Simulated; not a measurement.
# HfLi2F6, r2SCAN: a self-consistent calculation at fixed positions

Program: an electronic-structure code (development build), plane waves with its own PAW datasets. The cell is strained, with displaced atoms. It was generated, and needn't be a real material.

## Input

Lengths are in Å, energies in eV and positions fractional. Keys for the starting density, mixing and convergence are left out.

```yaml
crystal:
  lattice:
    - [2.458559, 4.274606, -0.0258]
    - [-2.495427, 4.295892, -0.041979]
    - [0.015106, -0.036537, 4.589942]
  atoms:
    - { symbol: Hf, position: [0.993046, 0.000443, 0.994665] }
    - { symbol: Li, position: [0.326078, 0.372696, 0.491618] }
    - { symbol: Li, position: [0.6577, 0.653458, 0.492463] }
    - { symbol: F, position: [0.039249, 0.301624, 0.259202] }
    - { symbol: F, position: [0.684306, 0.01177, 0.273894] }
    - { symbol: F, position: [0.343875, 0.656034, 0.262533] }
    - { symbol: F, position: [0.671313, 0.318329, 0.759912] }
    - { symbol: F, position: [0.349747, 0.991946, 0.719729] }
    - { symbol: F, position: [0.994859, 0.686353, 0.763027] }
kpoints:
  mp_grid: { grid: [4, 4, 4], shift: [0.0, 0.5, 0.5] }
magnetization:
  spin_polarized: false
scf:
  occupations: { method: fermi_dirac }
  lower_state_search: "off"
hamiltonian:
  pseudopotentials: { kind: paw }
  xc: r2scan
basis:
  ecutwfc: 500
```

## Result

- Free energy: -21017.2952 eV per cell, -2335.2550 eV per atom (its zero depends on the PAW datasets)
- Energy extrapolated to zero smearing: -21017.2952 eV per cell
- Valence electrons: 74
- k-points at the start of the run: 32
- Spin: not polarised

Electrons near each atom are the smooth valence density's integral over a sphere (radii in Å: Hf 1.40, Li 1.40, F 0.96). The spheres may overlap, only waves up to 11 Å⁻¹ are summed, and the values aren't ionic charges.

| Atom | Electrons |
|---|---|
| Hf 1 | 24.57 |
| Li 2 | 3.87 |
| Li 3 | 3.58 |
| F 4 | 6.79 |
| F 5 | 6.79 |
| F 6 | 6.79 |
| F 7 | 6.82 |
| F 8 | 6.76 |
| F 9 | 6.84 |

Long-wave Fourier components of the smooth valence density, as its integral over the cell times exp(-iG·r), in electrons:

| h k l | d, Å | Re | Im |
|---|---|---|---|
| 0 0 1 | 4.589 | 14.4 | 0.38 |
| 0 1 0 | 4.305 | 19.9 | -0.65 |
| 1 1 0 | 4.285 | 20.0 | 2.33 |
| 1 0 0 | 4.273 | 17.9 | 0.35 |
| 0 1 -1 | 3.161 | 19.7 | -1.35 |
| 1 1 -1 | 3.157 | 20.1 | 1.38 |
| 1 0 -1 | 3.131 | 22.4 | 1.50 |
| 1 0 1 | 3.124 | 19.1 | 2.03 |
| 0 1 1 | 3.119 | 16.7 | 0.94 |
| 1 1 1 | 3.107 | 19.3 | 1.66 |
| 1 2 0 | 2.484 | 3.70 | 0.41 |
| 1 -1 0 | 2.477 | 6.10 | 2.64 |
| 2 1 0 | 2.466 | 1.97 | 3.69 |
| 0 0 2 | 2.295 | -9.58 | 3.52 |

This state isn't known to be the ground state.
